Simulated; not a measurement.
# Eu4H8, a composed functional: a self-consistent calculation at fixed positions

Program: an electronic-structure code (development build), plane waves with its own PAW datasets. The cell is strained, with displaced atoms. It was generated, and needn't be a real material.

## Input

Lengths are in Å, energies in eV and positions fractional. Keys for the starting density, mixing and convergence are left out.

```yaml
crystal:
  lattice:
    - [6.185754, 0.036964, -0.023198]
    - [0.02249, 3.757254, 0.021372]
    - [-0.026756, 0.040514, 7.118103]
  atoms:
    - { symbol: Eu, position: [0.270356, 0.35498, 0.38451] }
    - { symbol: Eu, position: [0.25115, 0.754772, 0.897497] }
    - { symbol: Eu, position: [0.771282, 0.227612, 0.083629] }
    - { symbol: Eu, position: [0.736978, 0.774668, 0.633958] }
    - { symbol: H, position: [0.035384, 0.193188, 0.687085] }
    - { symbol: H, position: [0.434822, 0.728734, 0.174298] }
    - { symbol: H, position: [0.511912, 0.315886, 0.830944] }
    - { symbol: H, position: [0.968226, 0.728293, 0.318449] }
    - { symbol: H, position: [0.236289, 0.24481, 0.089287] }
    - { symbol: H, position: [0.372797, 0.720893, 0.596518] }
    - { symbol: H, position: [0.662982, 0.339229, 0.435712] }
    - { symbol: H, position: [0.858839, 0.761629, 0.943636] }
kpoints:
  mp_grid: { grid: [3, 5, 3], shift: [0.5, 0.5, 0.5] }
magnetization:
  spin_polarized: false
scf:
  occupations: { method: fermi_dirac }
  lower_state_search: "off"
hamiltonian:
  pseudopotentials: { kind: paw }
  xc: { exchange: { pbe: 0.68, slater: 0.32 }, correlation: lyp }
basis:
  ecutwfc: 420
```

## Result

- Free energy: -34789.6328 eV per cell, -2899.1361 eV per atom (its zero depends on the PAW datasets)
- Energy extrapolated to zero smearing: -34788.0244 eV per cell
- Valence electrons: 76
- k-points at the start of the run: 23
- Spin: not polarised

Electrons near each atom are the smooth valence density's integral over a sphere (radii in Å: Eu 1.40, H 0.66). The spheres may overlap, only waves up to 11 Å⁻¹ are summed, and the values aren't ionic charges.

| Atom | Electrons |
|---|---|
| Eu 1 | 14.76 |
| Eu 2 | 14.77 |
| Eu 3 | 14.75 |
| Eu 4 | 14.75 |
| H 5 | 0.61 |
| H 6 | 0.64 |
| H 7 | 0.63 |
| H 8 | 0.61 |
| H 9 | 0.67 |
| H 10 | 0.69 |
| H 11 | 0.65 |
| H 12 | 0.70 |

Long-wave Fourier components of the smooth valence density, as its integral over the cell times exp(-iG·r), in electrons:

| h k l | d, Å | Re | Im |
|---|---|---|---|
| 0 0 1 | 7.118 | 3.96 | 2.71 |
| 1 0 0 | 6.185 | -1.68 | -0.50 |
| 1 0 -1 | 4.686 | 7.47 | 2.01 |
| 1 0 1 | 4.651 | -0.65 | 0.62 |
| 0 1 0 | 3.757 | -4.16 | 2.69 |
| 0 0 2 | 3.559 | 8.57 | 0.67 |
| 0 1 1 | 3.338 | -17.9 | 3.98 |
| 0 1 -1 | 3.307 | 28.9 | -6.51 |
| 1 1 0 | 3.228 | 3.83 | 7.68 |
| 1 -1 0 | 3.194 | -0.06 | 9.52 |
| 1 0 -2 | 3.095 | -34.6 | 1.64 |
| 2 0 0 | 3.093 | -37.4 | 4.80 |
| 1 0 2 | 3.075 | 35.0 | -0.80 |
| 1 1 1 | 2.946 | 29.5 | -6.04 |

This state isn't known to be the ground state.
